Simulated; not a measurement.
# Zr2Ir2, a composed functional: a self-consistent calculation at fixed positions

Program: an electronic-structure code (development build), plane waves with its own PAW datasets. The cell is a known structure type with other elements put in, at an estimated volume. It was generated, and needn't be a real material.

## Input

Lengths are in Å, energies in eV and positions fractional. Keys for the starting density, mixing and convergence are left out.

```yaml
crystal:
  lattice:
    - [4.08332622, 0.0, 0.0]
    - [0.0, 4.08332622, 0.0]
    - [0.0, 0.0, 3.91297684]
  atoms:
    - { symbol: Zr, position: [0.0, 0.5, 0.5] }
    - { symbol: Zr, position: [0.5, 0.0, 0.5] }
    - { symbol: Ir, position: [0.5, 0.5, 0.0], spin: 1.0 }
    - { symbol: Ir, position: [0.0, 0.0, 0.0], spin: -1.0 }
kpoints:
  mp_grid: { grid: [5, 5, 5], shift: [0, 0, 0] }
magnetization:
  spin_polarized: true
scf:
  occupations: { method: gaussian, width: 0.2234 }
hamiltonian:
  pseudopotentials: { kind: paw }
  xc:
    exchange: pbe
    correlation: pbe
    exx: { coeff: 0.229, omega: 0.167 }
basis:
  ecutwfc: 420
```

## Result

- Free energy: -32248.3159 eV per cell, -8062.0790 eV per atom (its zero depends on the PAW datasets)
- Energy extrapolated to zero smearing: -32248.2793 eV per cell
- Valence electrons: 58
- k-points at the start of the run: 18
- Spin: collinear, with every site's spin moment under 0.01 μB

Electrons near each atom are the smooth valence density's integral over a sphere (radii in Å: Zr 1.40, Ir 1.40). The spheres may overlap, only waves up to 11 Å⁻¹ are summed, and the values aren't ionic charges.

| Atom | Electrons |
|---|---|
| Zr 1 | 10.33 |
| Zr 2 | 10.33 |
| Ir 3 | 16.23 |
| Ir 4 | 16.23 |

Long-wave Fourier components of the smooth valence density, as its integral over the cell times exp(-iG·r), in electrons:

| h k l | d, Å | Re | Im |
|---|---|---|---|
| 0 0 1 | 3.913 | 9.33 | 0.00 |
| 1 1 0 | 2.887 | 7.94 | 0.00 |
| 1 -1 0 | 2.887 | 7.94 | 0.00 |
| 1 1 1 | 2.323 | 22.7 | 0.00 |
| 1 1 -1 | 2.323 | 22.7 | 0.00 |
| 1 -1 1 | 2.323 | 22.7 | 0.00 |
| 1 -1 -1 | 2.323 | 22.7 | 0.00 |
| 0 2 0 | 2.042 | 18.3 | 0.00 |
| 2 0 0 | 2.042 | 18.3 | 0.00 |
| 0 0 2 | 1.956 | 16.6 | 0.00 |
| 0 2 1 | 1.810 | 4.13 | 0.00 |
| 0 2 -1 | 1.810 | 4.13 | 0.00 |
| 2 0 1 | 1.810 | 4.13 | 0.00 |
| 2 0 -1 | 1.810 | 4.13 | 0.00 |

This state isn't known to be the ground state.
